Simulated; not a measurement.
# PtSe2Si4Al6, a composed functional: a self-consistent calculation at fixed positions

Program: an electronic-structure code (development build), plane waves with its own PAW datasets. The cell is a known structure type with other elements put in, at an estimated volume. It was generated, and needn't be a real material.

## Input

Lengths are in Å, energies in eV and positions fractional. Keys for the starting density, mixing and convergence are left out.

```yaml
crystal:
  lattice:
    - [4.115223, 0.0, 0.0]
    - [-2.057612, 3.563892, 0.0]
    - [-2.057612, 1.187964, 16.836163]
  atoms:
    - { symbol: Pt, position: [0.0, 0.0, 0.0] }
    - { symbol: Se, position: [0.43357, 0.56643, 0.30081] }
    - { symbol: Se, position: [0.56643, 0.43357, 0.69919] }
    - { symbol: Si, position: [0.13491, 0.86509, 0.40473] }
    - { symbol: Si, position: [0.86509, 0.13491, 0.59527] }
    - { symbol: Al, position: [0.68206, 0.31794, 0.04608] }
    - { symbol: Al, position: [0.31794, 0.68206, 0.95392] }
    - { symbol: Al, position: [0.81494, 0.18506, 0.44472] }
    - { symbol: Al, position: [0.18506, 0.81494, 0.55528] }
    - { symbol: Si, position: [0.73371, 0.26629, 0.20103] }
    - { symbol: Si, position: [0.26629, 0.73371, 0.79897] }
    - { symbol: Al, position: [0.04996, 0.95004, 0.14988] }
    - { symbol: Al, position: [0.95004, 0.04996, 0.85012] }
kpoints:
  mp_grid: { grid: [5, 5, 1], shift: [0.5, 0.5, 0.5] }
magnetization:
  spin_polarized: false
scf:
  occupations: { method: fermi_dirac, width: 0.0333 }
  lower_state_search: "off"
hamiltonian:
  pseudopotentials: { kind: paw }
  xc:
    exchange: { pbe: { weight: 1.0, kappa: 0.702, mu: 0.204 } }
    correlation: lda
basis:
  ecutwfc: 420
```

## Result

- Free energy: -29454.6358 eV per cell, -2265.7412 eV per atom (its zero depends on the PAW datasets)
- Energy extrapolated to zero smearing: -29454.6233 eV per cell
- Valence electrons: 84
- k-points at the start of the run: 9
- Spin: not polarised

Electrons near each atom are the smooth valence density's integral over a sphere (radii in Å: Pt 1.40, Se 1.40, Si 1.40, Al 1.40). The spheres may overlap, only waves up to 11 Å⁻¹ are summed, and the values aren't ionic charges.

| Atom | Electrons |
|---|---|
| Pt 1 | 17.50 |
| Se 2 | 14.83 |
| Se 3 | 14.83 |
| Si 4 | 3.39 |
| Si 5 | 3.39 |
| Al 6 | 2.43 |
| Al 7 | 2.43 |
| Al 8 | 2.24 |
| Al 9 | 2.24 |
| Si 10 | 3.31 |
| Si 11 | 3.31 |
| Al 12 | 2.25 |
| Al 13 | 2.25 |

Long-wave Fourier components of the smooth valence density, as its integral over the cell times exp(-iG·r), in electrons:

| h k l | d, Å | Re | Im |
|---|---|---|---|
| 0 0 1 | 16.836 | 7.23 | 0.00 |
| 0 0 2 | 8.418 | -4.20 | 0.00 |
| 0 0 3 | 5.612 | 32.2 | 0.00 |
| 0 0 4 | 4.209 | 19.0 | 0.00 |
| 0 1 0 | 3.555 | -5.82 | 0.00 |
| 1 0 0 | 3.555 | -5.82 | 0.00 |
| 1 -1 -1 | 3.555 | -5.81 | 0.00 |
| 0 1 1 | 3.529 | 24.0 | 0.00 |
| 1 0 -1 | 3.529 | 24.0 | 0.00 |
| 1 -1 0 | 3.529 | 24.0 | 0.00 |
| 0 1 -1 | 3.430 | 9.87 | 0.00 |
| 1 0 1 | 3.430 | 9.87 | 0.00 |
| 1 -1 -2 | 3.430 | 9.93 | 0.00 |
| 0 0 5 | 3.367 | -4.84 | 0.00 |

This state isn't known to be the ground state.
